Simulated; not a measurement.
# BaB2O5Fe, revPBE: a self-consistent calculation at fixed positions

Program: an electronic-structure code (development build), plane waves with its own PAW datasets. The cell is a crystal's, with a point defect. It was generated, and needn't be a real material.

## Input

Lengths are in Å, energies in eV and positions fractional. Keys for the starting density, mixing and convergence are left out.

```yaml
crystal:
  lattice:
    - [3.148629, 4.554467, 0.044725]
    - [3.057336, -4.48987, 0.071564]
    - [0.335656, 0.015793, -3.798185]
  atoms:
    - { symbol: Ba, position: [0.972812, 0.934409, 0.989708] }
    - { symbol: B, position: [0.470709, 0.873969, 0.601533] }
    - { symbol: B, position: [0.144162, 0.52803, 0.394431] }
    - { symbol: O, position: [0.245208, 0.763327, 0.462104] }
    - { symbol: O, position: [0.523655, 0.087073, 0.727945] }
    - { symbol: O, position: [0.920907, 0.443454, 0.223031] }
    - { symbol: O, position: [0.671651, 0.767797, 0.540911] }
    - { symbol: O, position: [0.218491, 0.309647, 0.41813] }
    - { symbol: Fe, position: [0.581678, 0.405257, 0.452588] }
kpoints:
  mp_grid: { grid: [4, 4, 5], shift: [0.5, 0.5, 0.5] }
magnetization:
  spin_polarized: false
scf:
  occupations: { method: fermi_dirac }
  lower_state_search: "off"
hamiltonian:
  pseudopotentials: { kind: paw }
  xc: revpbe
total_charge: -1
basis:
  ecutwfc: 420
```

## Result

- Free energy: -13590.4673 eV per cell, -1510.0519 eV per atom (its zero depends on the PAW datasets)
- Energy extrapolated to zero smearing: -13590.3625 eV per cell
- Valence electrons: 63
- k-points at the start of the run: 40
- Spin: not polarised

Electrons near each atom are the smooth valence density's integral over a sphere (radii in Å: Ba 1.40, B 1.15, O 0.95, Fe 1.40). The spheres may overlap, only waves up to 11 Å⁻¹ are summed, and the values aren't ionic charges.

| Atom | Electrons |
|---|---|
| Ba 1 | 7.55 |
| B 2 | 6.31 |
| B 3 | 6.14 |
| O 4 | 6.29 |
| O 5 | 6.09 |
| O 6 | 5.93 |
| O 7 | 5.93 |
| O 8 | 5.92 |
| Fe 9 | 16.48 |

Long-wave Fourier components of the smooth valence density, as its integral over the cell times exp(-iG·r), in electrons:

| h k l | d, Å | Re | Im |
|---|---|---|---|
| 1 0 0 | 5.157 | -8.48 | 3.55 |
| 0 1 0 | 5.062 | -7.70 | -2.52 |
| 1 -1 0 | 4.521 | 2.33 | -8.79 |
| 0 0 1 | 3.804 | -23.9 | -5.85 |
| 1 0 1 | 3.155 | 14.7 | -6.81 |
| 0 1 1 | 3.121 | 8.37 | 15.2 |
| 1 1 0 | 3.096 | 2.53 | 1.33 |
| 1 0 -1 | 2.975 | 17.3 | 8.29 |
| 0 1 -1 | 2.966 | 15.3 | -11.5 |
| 1 -1 1 | 2.920 | -4.12 | 2.76 |
| 1 -1 -1 | 2.901 | -1.58 | 4.60 |
| 2 -1 0 | 2.732 | 3.63 | 12.9 |
| 1 -2 0 | 2.689 | 4.33 | 8.62 |
| 2 0 0 | 2.578 | 4.56 | -11.7 |

This state isn't known to be the ground state.
